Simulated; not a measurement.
# O3TiLa, ωPBEh: a self-consistent calculation at fixed positions

Program: an electronic-structure code (development build), plane waves with its own PAW datasets. The cell is strained, with displaced atoms. It was generated, and needn't be a real material.

## Input

Lengths are in Å, energies in eV and positions fractional. Keys for the starting density, mixing and convergence are left out.

```yaml
crystal:
  lattice:
    - [3.926803, -0.030387, -0.081816]
    - [-0.030387, 3.728552, -0.029712]
    - [-0.081816, -0.029712, 3.962378]
  atoms:
    - { symbol: O, position: [0.517374, 0.511469, 0.995501], spin: 0.0 }
    - { symbol: O, position: [0.991828, 0.50933, 0.505307], spin: 0.0 }
    - { symbol: O, position: [0.487362, 0.990484, 0.500531], spin: 0.0 }
    - { symbol: Ti, position: [0.502136, 0.503265, 0.505443], spin: 1.0 }
    - { symbol: La, position: [0.01292, 0.003467, 0.997184], spin: 0.0 }
kpoints:
  mp_grid: { grid: [5, 5, 5], shift: [0, 0, 0] }
magnetization:
  spin_polarized: true
scf:
  occupations: { method: gaussian, width: 0.0544 }
hamiltonian:
  pseudopotentials: { kind: paw }
  xc: wpbeh
basis:
  ecutwfc: 420
```

## Result

- Free energy: -10460.8730 eV per cell, -2092.1746 eV per atom (its zero depends on the PAW datasets)
- Energy extrapolated to zero smearing: -10460.8728 eV per cell
- Valence electrons: 41
- k-points at the start of the run: 63
- Spin: collinear
- Total spin moment of the cell: about 0.8 μB

Electrons near each atom are the smooth valence density's integral over a sphere (radii in Å: O 0.95, Ti 1.40, La 1.40). The spheres may overlap, only waves up to 11 Å⁻¹ are summed, and the values aren't ionic charges. The spin moments are the program's own, from other spheres that don't overlap.

| Atom | Electrons | Spin moment, μB |
|---|---|---|
| O 1 | 5.80 | 0.00 |
| O 2 | 5.81 | 0.00 |
| O 3 | 5.88 | -0.01 |
| Ti 4 | 12.48 | 0.42 |
| La 5 | 8.11 | 0.05 |

Long-wave Fourier components of the smooth valence density, as its integral over the cell times exp(-iG·r), in electrons:

| h k l | d, Å | Re | Im |
|---|---|---|---|
| 0 0 1 | 3.959 | -8.03 | 0.74 |
| 1 0 0 | 3.924 | -8.02 | 0.06 |
| 0 1 0 | 3.728 | -8.05 | 1.02 |
| 1 0 -1 | 2.847 | 6.24 | 0.38 |
| 0 1 -1 | 2.736 | 5.85 | 0.01 |
| 1 0 1 | 2.731 | 5.75 | 0.06 |
| 1 -1 0 | 2.725 | 5.81 | -0.86 |
| 0 1 1 | 2.693 | 5.59 | -0.82 |
| 1 1 0 | 2.681 | 5.51 | -1.88 |
| 1 -1 -1 | 2.263 | 7.25 | -0.03 |
| 1 1 -1 | 2.262 | 7.17 | -0.40 |
| 1 -1 1 | 2.227 | 7.10 | 0.36 |
| 1 1 1 | 2.180 | 6.84 | 0.01 |
| 0 0 2 | 1.980 | 15.1 | -0.32 |

This state isn't known to be the ground state. A hybrid can settle in a wrong state on a partly filled d or f shell, so these values are doubtful.
